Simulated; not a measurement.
# Sn2Zr6, a composed functional: a self-consistent calculation at fixed positions

Program: an electronic-structure code (development build), plane waves with its own PAW datasets. The cell is a known structure type with other elements put in, at an estimated volume, with no exact symmetry. It was generated, and needn't be a real material.

## Input

Lengths are in Å, energies in eV and positions fractional. Keys for the starting density, mixing and convergence are left out.

```yaml
crystal:
  lattice:
    - [5.83069289, -0.03321471, -0.08030265]
    - [-0.03321471, 5.65013622, 0.02922622]
    - [-0.08030265, 0.02922622, 5.73962279]
  atoms:
    - { symbol: Sn, position: [0.051664, 0.997358, 0.086099] }
    - { symbol: Sn, position: [0.46973, 0.496111, 0.486584] }
    - { symbol: Zr, position: [0.253417, 0.004596, 0.467755] }
    - { symbol: Zr, position: [0.548671, 0.780233, 0.018039] }
    - { symbol: Zr, position: [0.758128, 0.015261, 0.475261] }
    - { symbol: Zr, position: [0.446569, 0.270748, 0.980622] }
    - { symbol: Zr, position: [0.047091, 0.485079, 0.690823] }
    - { symbol: Zr, position: [0.974603, 0.445901, 0.213814] }
kpoints:
  mp_grid: { grid: [3, 3, 3], shift: [0.5, 0.5, 0.0] }
magnetization:
  spin_polarized: false
scf:
  occupations: { method: fermi_dirac }
  lower_state_search: "off"
hamiltonian:
  pseudopotentials: { kind: paw }
  xc: { exchange: slater, correlation: pbe }
basis:
  ecutwfc: 420
```

## Result

- Free energy: -35843.4283 eV per cell, -4480.4285 eV per atom (its zero depends on the PAW datasets)
- Energy extrapolated to zero smearing: -35843.2513 eV per cell
- Valence electrons: 100
- k-points at the start of the run: 14
- Spin: not polarised

Electrons near each atom are the smooth valence density's integral over a sphere (radii in Å: Sn 1.40, Zr 1.40). The spheres may overlap, only waves up to 11 Å⁻¹ are summed, and the values aren't ionic charges.

| Atom | Electrons |
|---|---|
| Sn 1 | 12.63 |
| Sn 2 | 12.39 |
| Zr 3 | 10.24 |
| Zr 4 | 9.99 |
| Zr 5 | 10.04 |
| Zr 6 | 10.09 |
| Zr 7 | 10.05 |
| Zr 8 | 10.13 |

Long-wave Fourier components of the smooth valence density, as its integral over the cell times exp(-iG·r), in electrons:

| h k l | d, Å | Re | Im |
|---|---|---|---|
| 1 0 0 | 5.829 | 0.36 | -7.69 |
| 0 0 1 | 5.738 | -2.81 | -10.9 |
| 0 1 0 | 5.650 | 1.15 | -5.57 |
| 1 0 -1 | 4.147 | 0.16 | 4.86 |
| 1 -1 0 | 4.080 | 8.68 | 3.49 |
| 0 1 1 | 4.046 | 4.74 | -6.65 |
| 1 1 0 | 4.034 | 0.26 | -2.46 |
| 1 0 1 | 4.034 | 3.78 | -4.77 |
| 0 1 -1 | 4.006 | 5.03 | 8.51 |
| 1 -1 -1 | 3.368 | 4.60 | 0.00 |
| 1 1 -1 | 3.319 | 1.91 | 0.64 |
| 1 -1 1 | 3.284 | 1.66 | -8.06 |
| 1 1 1 | 3.281 | -12.6 | -9.92 |
| 2 0 0 | 2.914 | 21.7 | -2.16 |

This state isn't known to be the ground state.
